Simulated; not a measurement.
# Pt4Sr2Hg8, r2SCAN: a self-consistent calculation at fixed positions

Program: an electronic-structure code (development build), plane waves with its own PAW datasets. The cell is a known structure type with other elements put in, then strained and with its atoms displaced. It was generated, and needn't be a real material.

## Input

Lengths are in Å, energies in eV and positions fractional. Keys for the starting density, mixing and convergence are left out.

```yaml
crystal:
  lattice:
    - [8.371346, -0.012101, -0.040647]
    - [-0.012101, 8.543677, -0.022952]
    - [-0.022121, -0.012491, 4.638152]
  atoms:
    - { symbol: Pt, position: [0.277494, 0.300128, 0.996585] }
    - { symbol: Pt, position: [0.217913, 0.79366, 0.481444] }
    - { symbol: Pt, position: [0.703928, 0.735269, 0.958759] }
    - { symbol: Pt, position: [0.776738, 0.236168, 0.469819] }
    - { symbol: Sr, position: [0.015901, 0.987911, 0.018065] }
    - { symbol: Sr, position: [0.496086, 0.482212, 0.463279] }
    - { symbol: Hg, position: [0.855078, 0.425834, 0.012863] }
    - { symbol: Hg, position: [0.093596, 0.366045, 0.494018] }
    - { symbol: Hg, position: [0.178996, 0.606458, 0.050371] }
    - { symbol: Hg, position: [0.925612, 0.62752, 0.568392] }
    - { symbol: Hg, position: [0.342574, 0.092098, 0.500215] }
    - { symbol: Hg, position: [0.55014, 0.163413, 0.022039] }
    - { symbol: Hg, position: [0.663154, 0.922373, 0.485622] }
    - { symbol: Hg, position: [0.391176, 0.856781, 0.992897] }
kpoints:
  mp_grid: { grid: [2, 2, 4], shift: [0.0, 0.0, 0.5] }
magnetization:
  spin_polarized: false
scf:
  occupations: { method: methfessel_paxton, width: 0.0644 }
  lower_state_search: "off"
hamiltonian:
  pseudopotentials: { kind: paw }
  xc: r2scan
basis:
  ecutwfc: 500
```

## Result

- Free energy: -167883.0798 eV per cell, -11991.6486 eV per atom (its zero depends on the PAW datasets)
- Energy extrapolated to zero smearing: -167883.0787 eV per cell
- Valence electrons: 252
- k-points at the start of the run: 8
- Spin: not polarised

Electrons near each atom are the smooth valence density's integral over a sphere (radii in Å: Pt 1.40, Sr 1.40, Hg 1.40). The spheres may overlap, only waves up to 11 Å⁻¹ are summed, and the values aren't ionic charges.

| Atom | Electrons |
|---|---|
| Pt 1 | 17.02 |
| Pt 2 | 17.04 |
| Pt 3 | 16.89 |
| Pt 4 | 16.88 |
| Sr 5 | 7.94 |
| Sr 6 | 7.96 |
| Hg 7 | 18.61 |
| Hg 8 | 18.68 |
| Hg 9 | 18.73 |
| Hg 10 | 18.67 |
| Hg 11 | 18.64 |
| Hg 12 | 18.67 |
| Hg 13 | 18.58 |
| Hg 14 | 18.68 |

Long-wave Fourier components of the smooth valence density, as its integral over the cell times exp(-iG·r), in electrons:

| h k l | d, Å | Re | Im |
|---|---|---|---|
| 0 1 0 | 8.544 | -4.10 | -0.26 |
| 1 0 0 | 8.371 | -2.04 | -11.1 |
| 1 -1 0 | 5.988 | -53.6 | -6.91 |
| 1 1 0 | 5.971 | -49.7 | 2.75 |
| 0 0 1 | 4.638 | 0.49 | -5.90 |
| 0 2 0 | 4.272 | -23.4 | 10.3 |
| 2 0 0 | 4.186 | -34.2 | 2.89 |
| 0 1 -1 | 4.085 | -3.67 | 6.87 |
| 1 0 -1 | 4.074 | -12.0 | -8.73 |
| 0 1 1 | 4.067 | -21.0 | 3.96 |
| 1 0 1 | 4.040 | -24.8 | -1.75 |
| 1 -2 0 | 3.809 | 4.82 | -0.16 |
| 1 2 0 | 3.800 | 10.7 | 4.66 |
| 2 -1 0 | 3.763 | -12.3 | 6.60 |

This state isn't known to be the ground state.
